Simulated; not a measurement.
# Te8Li2V4, r2SCAN: a self-consistent calculation at fixed positions

Program: an electronic-structure code (development build), plane waves with its own PAW datasets. The cell is a known structure type with other elements put in, at an estimated volume. It was generated, and needn't be a real material.

## Input

Lengths are in Å, energies in eV and positions fractional. Keys for the starting density, mixing and convergence are left out.

```yaml
crystal:
  lattice:
    - [3.087132, 5.322784, 0.0]
    - [3.087132, -5.322784, 0.0]
    - [0.0, 0.0, -10.657478]
  atoms:
    - { symbol: Te, position: [0.6628, 0.8064, 0.0] }
    - { symbol: Te, position: [0.3372, 0.1936, 0.0] }
    - { symbol: Te, position: [0.8064, 0.6628, 0.5] }
    - { symbol: Te, position: [0.1936, 0.3372, 0.5] }
    - { symbol: Li, position: [0.5, 0.5, 0.75] }
    - { symbol: Li, position: [0.5, 0.5, 0.25] }
    - { symbol: Te, position: [0.5, 0.0, 0.6784] }
    - { symbol: Te, position: [0.0, 0.5, 0.8216] }
    - { symbol: Te, position: [0.5, 0.0, 0.3216] }
    - { symbol: Te, position: [0.0, 0.5, 0.1784] }
    - { symbol: V, position: [0.237, 0.7596, 0.0] }
    - { symbol: V, position: [0.763, 0.2404, 0.0] }
    - { symbol: V, position: [0.7596, 0.237, 0.5] }
    - { symbol: V, position: [0.2404, 0.763, 0.5] }
kpoints:
  mp_grid: { grid: [4, 4, 2], shift: [0.5, 0.5, 0.0] }
magnetization:
  spin_polarized: false
scf:
  occupations: { method: gaussian, width: 0.0239 }
  lower_state_search: "off"
hamiltonian:
  pseudopotentials: { kind: paw }
  xc: r2scan
basis:
  ecutwfc: 500
```

## Result

- Free energy: -68038.3220 eV per cell, -4859.8801 eV per atom (its zero depends on the PAW datasets)
- Energy extrapolated to zero smearing: -68038.3199 eV per cell
- Valence electrons: 186
- k-points at the start of the run: 12
- Spin: not polarised

Electrons near each atom are the smooth valence density's integral over a sphere (radii in Å: Te 1.40, Li 1.40, V 1.40). The spheres may overlap, only waves up to 11 Å⁻¹ are summed, and the values aren't ionic charges.

| Atom | Electrons |
|---|---|
| Te 1 | 14.35 |
| Te 2 | 14.35 |
| Te 3 | 14.35 |
| Te 4 | 14.35 |
| Li 5 | 2.36 |
| Li 6 | 2.36 |
| Te 7 | 14.36 |
| Te 8 | 14.36 |
| Te 9 | 14.36 |
| Te 10 | 14.36 |
| V 11 | 12.53 |
| V 12 | 12.53 |
| V 13 | 12.53 |
| V 14 | 12.53 |

Long-wave Fourier components of the smooth valence density, as its integral over the cell times exp(-iG·r), in electrons:

| h k l | d, Å | Re | Im |
|---|---|---|---|
| 0 1 0 | 5.341 | -6.08 | 0.00 |
| 1 0 0 | 5.341 | -6.08 | 0.00 |
| 0 0 2 | 5.329 | 59.5 | 0.00 |
| 1 -1 0 | 5.323 | -59.2 | 0.00 |
| 0 1 1 | 4.775 | -0.51 | 0.00 |
| 0 1 -1 | 4.775 | -0.51 | 0.00 |
| 1 0 1 | 4.775 | 0.51 | 0.00 |
| 1 0 -1 | 4.775 | 0.51 | 0.00 |
| 0 1 2 | 3.772 | 2.70 | 0.00 |
| 0 1 -2 | 3.772 | 2.70 | 0.00 |
| 1 0 2 | 3.772 | 2.70 | 0.00 |
| 1 0 -2 | 3.772 | 2.70 | 0.00 |
| 1 -1 2 | 3.766 | 13.4 | 0.00 |
| 1 -1 -2 | 3.766 | 13.4 | 0.00 |

This state isn't known to be the ground state.
